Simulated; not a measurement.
# Fe2Si2La, HSE06: a self-consistent calculation at fixed positions

Program: an electronic-structure code (development build), plane waves with its own PAW datasets. The cell is a known structure type with other elements put in, then strained and with its atoms displaced. It was generated, and needn't be a real material.

## Input

Lengths are in Å, energies in eV and positions fractional. Keys for the starting density, mixing and convergence are left out.

```yaml
crystal:
  lattice:
    - [0.029524, 4.212545, -0.133015]
    - [4.248531, 0.029524, -0.112436]
    - [2.273711, 2.280369, -4.972821]
  atoms:
    - { symbol: Fe, position: [0.706515, 0.310214, 0.485211], spin: 4.0 }
    - { symbol: Fe, position: [0.286342, 0.687762, 0.52732], spin: 4.0 }
    - { symbol: Si, position: [0.377275, 0.387227, 0.279915] }
    - { symbol: Si, position: [0.56418, 0.657498, 0.73369] }
    - { symbol: La, position: [0.920701, 0.99696, 0.061442] }
kpoints:
  mp_grid: { grid: [5, 5, 4], shift: [0, 0, 0] }
magnetization:
  spin_polarized: true
scf:
  occupations: { method: fermi_dirac }
hamiltonian:
  pseudopotentials: { kind: paw }
  xc: hse06
basis:
  ecutwfc: 420
```

## Result

- Free energy: -16485.1122 eV per cell, -3297.0224 eV per atom (its zero depends on the PAW datasets)
- Energy extrapolated to zero smearing: -16485.0853 eV per cell
- Valence electrons: 51
- k-points at the start of the run: 51
- Spin: collinear
- Total spin moment of the cell: about 5.1 μB

Electrons near each atom are the smooth valence density's integral over a sphere (radii in Å: Fe 1.40, Si 1.40, La 1.40). The spheres may overlap, only waves up to 11 Å⁻¹ are summed, and the values aren't ionic charges. The spin moments are the program's own, from other spheres that don't overlap.

| Atom | Electrons | Spin moment, μB |
|---|---|---|
| Fe 1 | 16.00 | 2.62 |
| Fe 2 | 16.19 | 2.36 |
| Si 3 | 3.81 | -0.06 |
| Si 4 | 3.90 | -0.05 |
| La 5 | 8.30 | -0.03 |

Long-wave Fourier components of the smooth valence density, as its integral over the cell times exp(-iG·r), in electrons:

| h k l | d, Å | Re | Im |
|---|---|---|---|
| 0 0 1 | 4.838 | -21.6 | -1.62 |
| 0 1 1 | 3.965 | 9.60 | -1.91 |
| 1 0 1 | 3.950 | 14.1 | 0.30 |
| 0 1 0 | 3.812 | -6.53 | 0.43 |
| 1 0 0 | 3.770 | -4.55 | 1.96 |
| 1 1 1 | 3.004 | -17.0 | 0.78 |
| 1 -1 0 | 2.970 | -12.9 | 2.21 |
| 1 1 2 | 2.653 | 23.4 | -1.84 |
| 1 0 2 | 2.642 | -6.07 | -0.11 |
| 0 1 2 | 2.637 | 0.89 | -2.20 |
| 1 -1 1 | 2.540 | 16.9 | -0.30 |
| 1 -1 -1 | 2.523 | 19.8 | 3.07 |
| 0 1 -1 | 2.504 | 13.5 | 1.38 |
| 1 0 -1 | 2.484 | 4.84 | 2.34 |

This state isn't known to be the ground state.
